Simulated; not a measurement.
# Cu2F4, r2SCAN: a self-consistent calculation at fixed positions

Program: an electronic-structure code (development build), plane waves with its own PAW datasets. The cell is a known structure type with other elements put in, at an estimated volume. It was generated, and needn't be a real material.

## Input

Lengths are in Å, energies in eV and positions fractional. Keys for the starting density, mixing and convergence are left out.

```yaml
crystal:
  lattice:
    - [2.863735, 2.525899, 0.0]
    - [2.863735, -2.525899, 0.0]
    - [-2.499475, 0.0, -4.407264]
  atoms:
    - { symbol: Cu, position: [0.0, 0.0, 0.0] }
    - { symbol: Cu, position: [0.5, 0.5, 0.5] }
    - { symbol: F, position: [0.3139, 0.5837, 0.8363] }
    - { symbol: F, position: [0.9163, 0.1861, 0.6637] }
    - { symbol: F, position: [0.6861, 0.4163, 0.1637] }
    - { symbol: F, position: [0.0837, 0.8139, 0.3363] }
kpoints:
  mp_grid: { grid: [5, 5, 4], shift: [0.0, 0.0, 0.0] }
magnetization:
  spin_polarized: false
scf:
  occupations: { method: fermi_dirac }
  lower_state_search: "off"
hamiltonian:
  pseudopotentials: { kind: paw }
  xc: r2scan
basis:
  ecutwfc: 500
```

## Result

- Free energy: -16495.9887 eV per cell, -2749.3315 eV per atom (its zero depends on the PAW datasets)
- Energy extrapolated to zero smearing: -16495.9220 eV per cell
- Valence electrons: 66
- k-points at the start of the run: 33
- Spin: not polarised

Electrons near each atom are the smooth valence density's integral over a sphere (radii in Å: Cu 1.40, F 0.96). The spheres may overlap, only waves up to 11 Å⁻¹ are summed, and the values aren't ionic charges.

| Atom | Electrons |
|---|---|
| Cu 1 | 18.54 |
| Cu 2 | 18.54 |
| F 3 | 6.70 |
| F 4 | 6.70 |
| F 5 | 6.70 |
| F 6 | 6.70 |

Long-wave Fourier components of the smooth valence density, as its integral over the cell times exp(-iG·r), in electrons:

| h k l | d, Å | Re | Im |
|---|---|---|---|
| 0 1 0 | 3.547 | -5.54 | 0.00 |
| 1 0 0 | 3.547 | 5.54 | 0.00 |
| 0 1 -1 | 3.410 | 18.7 | 0.00 |
| 1 0 -1 | 3.410 | 18.7 | 0.00 |
| 1 -1 0 | 2.526 | 24.1 | 0.00 |
| 1 1 0 | 2.491 | 41.8 | 0.00 |
| 0 1 1 | 2.384 | 22.9 | 0.00 |
| 1 0 1 | 2.384 | 22.9 | 0.00 |
| 1 1 -2 | 2.310 | 28.0 | 0.00 |
| 0 1 -2 | 2.261 | 13.3 | 0.00 |
| 1 0 -2 | 2.261 | -13.3 | 0.00 |
| 0 0 2 | 2.204 | 16.3 | 0.00 |
| 1 -1 1 | 2.192 | -14.9 | 0.00 |
| 1 -1 -1 | 2.192 | 14.9 | 0.00 |

This state isn't known to be the ground state.
